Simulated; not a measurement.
# RhHo, a composed functional: a self-consistent calculation at fixed positions

Program: an electronic-structure code (development build), plane waves with its own PAW datasets. The cell is a known structure type with other elements put in, at an estimated volume. It was generated, and needn't be a real material.

## Input

Lengths are in Å, energies in eV and positions fractional. Keys for the starting density, mixing and convergence are left out.

```yaml
crystal:
  lattice:
    - [3.445644, 0.0, 0.0]
    - [0.0, 3.445644, 0.0]
    - [0.0, 0.0, 3.445644]
  atoms:
    - { symbol: Rh, position: [0.0, 0.0, 0.0] }
    - { symbol: Ho, position: [0.5, 0.5, 0.5] }
kpoints:
  mp_grid: { grid: [5, 5, 5], shift: [0.5, 0.5, 0.5] }
magnetization:
  spin_polarized: false
scf:
  occupations: { method: methfessel_paxton, width: 0.0374 }
  lower_state_search: "off"
hamiltonian:
  pseudopotentials: { kind: paw }
  xc: { exchange: rpbe, correlation: pbe }
basis:
  ecutwfc: 420
```

## Result

- Free energy: -17739.5913 eV per cell, -8869.7956 eV per atom (its zero depends on the PAW datasets)
- Energy extrapolated to zero smearing: -17739.5918 eV per cell
- Valence electrons: 38
- k-points at the start of the run: 10
- Spin: not polarised

Electrons near each atom are the smooth valence density's integral over a sphere (radii in Å: Rh 1.40, Ho 1.40). The spheres may overlap, only waves up to 11 Å⁻¹ are summed, and the values aren't ionic charges.

| Atom | Electrons |
|---|---|
| Rh 1 | 16.17 |
| Ho 2 | 19.06 |

Long-wave Fourier components of the smooth valence density, as its integral over the cell times exp(-iG·r), in electrons:

| h k l | d, Å | Re | Im |
|---|---|---|---|
| 0 0 1 | 3.446 | -2.88 | 0.00 |
| 0 1 0 | 3.446 | -2.88 | 0.00 |
| 1 0 0 | 3.446 | -2.88 | 0.00 |
| 0 1 1 | 2.436 | 20.2 | 0.00 |
| 0 1 -1 | 2.436 | 20.2 | 0.00 |
| 1 0 1 | 2.436 | 20.2 | 0.00 |
| 1 0 -1 | 2.436 | 20.2 | 0.00 |
| 1 1 0 | 2.436 | 20.2 | 0.00 |
| 1 -1 0 | 2.436 | 20.2 | 0.00 |
| 1 1 1 | 1.989 | -2.79 | 0.00 |
| 1 1 -1 | 1.989 | -2.79 | 0.00 |
| 1 -1 1 | 1.989 | -2.79 | 0.00 |
| 1 -1 -1 | 1.989 | -2.79 | 0.00 |
| 0 0 2 | 1.723 | 12.8 | 0.00 |

This state isn't known to be the ground state.
